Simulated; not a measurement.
# BiKS2, BLYP: a self-consistent calculation at fixed positions

Program: an electronic-structure code (development build), plane waves with its own PAW datasets. The cell is a known structure type with other elements put in, at an estimated volume, with no exact symmetry. It was generated, and needn't be a real material.

## Input

Lengths are in Å, energies in eV and positions fractional. Keys for the starting density, mixing and convergence are left out.

```yaml
crystal:
  lattice:
    - [4.13612054, -0.00175006, 0.0015928]
    - [-2.06957544, 3.58579234, -0.00053127]
    - [-2.06569829, 1.19639554, 7.458041]
  atoms:
    - { symbol: Bi, position: [0.467749, 0.448422, 0.499308] }
    - { symbol: K, position: [0.9855, 0.989858, 0.997612] }
    - { symbol: S, position: [0.245727, 0.78125, 0.704947] }
    - { symbol: S, position: [0.764273, 0.252934, 0.286658] }
kpoints:
  mp_grid: { grid: [5, 5, 3], shift: [0.0, 0.5, 0.5] }
magnetization:
  spin_polarized: false
scf:
  occupations: { method: fermi_dirac }
  lower_state_search: "off"
hamiltonian:
  pseudopotentials: { kind: paw }
  xc: blyp
basis:
  ecutwfc: 420
```

## Result

- Free energy: -15785.3020 eV per cell, -3946.3255 eV per atom (its zero depends on the PAW datasets)
- Energy extrapolated to zero smearing: -15785.3020 eV per cell
- Valence electrons: 36
- k-points at the start of the run: 38
- Spin: not polarised

Electrons near each atom are the smooth valence density's integral over a sphere (radii in Å: Bi 1.40, K 1.40, S 1.32). The spheres may overlap, only waves up to 11 Å⁻¹ are summed, and the values aren't ionic charges.

| Atom | Electrons |
|---|---|
| Bi 1 | 12.65 |
| K 2 | 7.85 |
| S 3 | 5.31 |
| S 4 | 5.29 |

Long-wave Fourier components of the smooth valence density, as the integral over the cell of the density times exp(-iG·r), in electrons:

| h k l | d, Å | Re | Im |
|---|---|---|---|
| 0 0 1 | 7.459 | -7.95 | -0.02 |
| 0 0 2 | 3.729 | 9.09 | -0.07 |
| 0 1 0 | 3.540 | -2.28 | -2.52 |
| 1 -1 -1 | 3.539 | -2.54 | 1.22 |
| 1 0 0 | 3.537 | -2.80 | -1.28 |
| 0 1 1 | 3.414 | 7.58 | 3.82 |
| 1 -1 0 | 3.414 | 7.96 | -1.41 |
| 1 0 -1 | 3.410 | 7.89 | 2.54 |
| 0 1 -1 | 3.018 | 17.7 | 1.98 |
| 1 0 1 | 3.017 | 18.0 | 2.11 |
| 1 -1 -2 | 3.017 | 18.0 | -0.90 |
| 1 -1 1 | 2.798 | -0.68 | 1.23 |
| 0 1 2 | 2.798 | -0.27 | -2.04 |
| 1 0 -2 | 2.795 | -0.39 | -1.28 |

This state isn't known to be the ground state.
